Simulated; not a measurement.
# O2Pa2Br6, BLYP: a self-consistent calculation at fixed positions

Program: an electronic-structure code (development build), plane waves with its own PAW datasets. The cell is disordered. It was generated, and needn't be a real material.

## Input

Lengths are in Å, energies in eV and positions fractional. Keys for the starting density, mixing and convergence are left out.

```yaml
crystal:
  lattice:
    - [7.043744, -0.333169, -0.403902]
    - [0.094522, 6.540011, 0.092696]
    - [-0.622853, -0.413448, 6.958544]
  atoms:
    - { symbol: O, position: [0.468889, 0.226612, 0.696609] }
    - { symbol: O, position: [0.503157, 0.309672, 0.389507] }
    - { symbol: Pa, position: [0.064957, 0.181816, 0.002392] }
    - { symbol: Pa, position: [0.327957, 0.679906, 0.779725] }
    - { symbol: Br, position: [0.577922, 0.091003, 0.084412] }
    - { symbol: Br, position: [0.718778, 0.956029, 0.616276] }
    - { symbol: Br, position: [0.008181, 0.818605, 0.362574] }
    - { symbol: Br, position: [0.832975, 0.662032, 0.948668] }
    - { symbol: Br, position: [0.976488, 0.350964, 0.477616] }
    - { symbol: Br, position: [0.578835, 0.674507, 0.265169] }
kpoints:
  mp_grid: { grid: [3, 3, 3], shift: [0.5, 0.5, 0.0] }
magnetization:
  spin_polarized: false
scf:
  occupations: { method: fermi_dirac }
  lower_state_search: "off"
hamiltonian:
  pseudopotentials: { kind: paw }
  xc: blyp
basis:
  ecutwfc: 420
```

## Result

- Free energy: -45259.5329 eV per cell, -4525.9533 eV per atom (its zero depends on the PAW datasets)
- Energy extrapolated to zero smearing: -45259.0828 eV per cell
- Valence electrons: 80
- k-points at the start of the run: 14
- Spin: not polarised

Electrons near each atom are the smooth valence density's integral over a sphere (radii in Å: O 0.95, Pa 1.40, Br 1.40). The spheres may overlap, only waves up to 11 Å⁻¹ are summed, and the values aren't ionic charges.

| Atom | Electrons |
|---|---|
| O 1 | 5.22 |
| O 2 | 5.18 |
| Pa 3 | 9.45 |
| Pa 4 | 9.42 |
| Br 5 | 5.90 |
| Br 6 | 5.91 |
| Br 7 | 5.97 |
| Br 8 | 5.99 |
| Br 9 | 5.95 |
| Br 10 | 5.89 |

Long-wave Fourier components of the smooth valence density, as its integral over the cell times exp(-iG·r), in electrons:

| h k l | d, Å | Re | Im |
|---|---|---|---|
| 1 0 0 | 6.985 | -3.65 | 3.21 |
| 0 0 1 | 6.918 | 1.50 | 3.13 |
| 0 1 0 | 6.529 | 2.36 | -1.91 |
| 1 0 -1 | 5.314 | -3.04 | 0.58 |
| 0 1 -1 | 4.875 | 5.08 | 1.16 |
| 1 -1 0 | 4.870 | 3.57 | 3.26 |
| 1 1 0 | 4.676 | -1.30 | 5.24 |
| 0 1 1 | 4.630 | 1.67 | 1.14 |
| 1 0 1 | 4.594 | 10.6 | -5.55 |
| 1 1 -1 | 4.139 | 0.72 | -11.4 |
| 1 -1 -1 | 4.104 | 8.33 | 9.65 |
| 1 -1 1 | 3.870 | -2.90 | -2.67 |
| 1 1 1 | 3.654 | -6.47 | -8.72 |
| 2 0 0 | 3.493 | 15.7 | -1.40 |

This state isn't known to be the ground state.
